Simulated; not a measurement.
# Mg6Ir, LDA with spin-orbit coupling: a self-consistent calculation at fixed positions

Program: an electronic-structure code (development build), plane waves with its own PAW datasets. The cell is a crystal's, with a point defect. It was generated, and needn't be a real material.

## Input

Lengths are in Å, energies in eV and positions fractional. Keys for the starting density, mixing and convergence are left out.

```yaml
crystal:
  lattice:
    - [4.533138, -0.047813, -0.029049]
    - [-2.307977, 3.825026, -0.006074]
    - [-0.052549, -0.043026, 8.217795]
  atoms:
    - { symbol: Mg, position: [0.328482, 0.657051, 0.596036] }
    - { symbol: Mg, position: [0.677007, 0.37346, 0.035426] }
    - { symbol: Mg, position: [0.322279, 0.671621, 0.905403] }
    - { symbol: Mg, position: [0.736291, 0.41482, 0.413355] }
    - { symbol: Mg, position: [0.083252, 0.057909, 0.202746] }
    - { symbol: Mg, position: [0.964064, 0.923473, 0.772164] }
    - { symbol: Ir, position: [0.404334, 0.726548, 0.29376], spin: 1, spin_axis: [-0.00639, -0.00524, 0.99997] }
kpoints:
  mp_grid: { grid: [5, 5, 3], shift: [0.5, 0.5, 0.0] }
magnetization:
  noncollinear: true
  spin_orbit: true
scf:
  occupations: { method: gaussian, width: 0.107 }
hamiltonian:
  pseudopotentials: { kind: paw_fr }
  xc: lda
basis:
  ecutwfc: 420
```

## Result

- Free energy: -23102.7757 eV per cell, -3300.3965 eV per atom (its zero depends on the PAW datasets)
- Energy extrapolated to zero smearing: -23102.7690 eV per cell
- Valence electrons: 77
- k-points at the start of the run: 75
- Spin: spinor wavefunctions, with every site's spin moment under 0.01 μB

Electrons near each atom are the smooth valence density's integral over a sphere (radii in Å: Mg 1.40, Ir 1.40). The spheres may overlap, only waves up to 11 Å⁻¹ are summed, and the values aren't ionic charges.

| Atom | Electrons |
|---|---|
| Mg 1 | 9.20 |
| Mg 2 | 9.01 |
| Mg 3 | 9.16 |
| Mg 4 | 9.07 |
| Mg 5 | 9.17 |
| Mg 6 | 9.01 |
| Ir 7 | 15.97 |

Long-wave Fourier components of the smooth valence density, as its integral over the cell times exp(-iG·r), in electrons:

| h k l | d, Å | Re | Im |
|---|---|---|---|
| 0 0 1 | 8.217 | 0.92 | -11.3 |
| 0 0 2 | 4.109 | -8.49 | 8.17 |
| 1 -1 0 | 3.930 | -4.42 | 6.75 |
| 1 0 0 | 3.856 | -7.01 | -8.28 |
| 0 1 0 | 3.800 | -7.79 | 16.8 |
| 1 -1 -1 | 3.553 | 5.93 | -7.68 |
| 1 -1 1 | 3.538 | 2.59 | -2.39 |
| 1 0 -1 | 3.513 | 1.57 | -6.35 |
| 1 0 1 | 3.469 | 4.46 | 8.12 |
| 0 1 -1 | 3.464 | 10.0 | -6.63 |
| 0 1 1 | 3.435 | -1.47 | -3.38 |
| 1 -1 -2 | 2.848 | -13.3 | -2.60 |
| 1 0 -2 | 2.835 | -7.19 | 14.6 |
| 1 -1 2 | 2.832 | -16.0 | -15.5 |

This state isn't known to be the ground state.
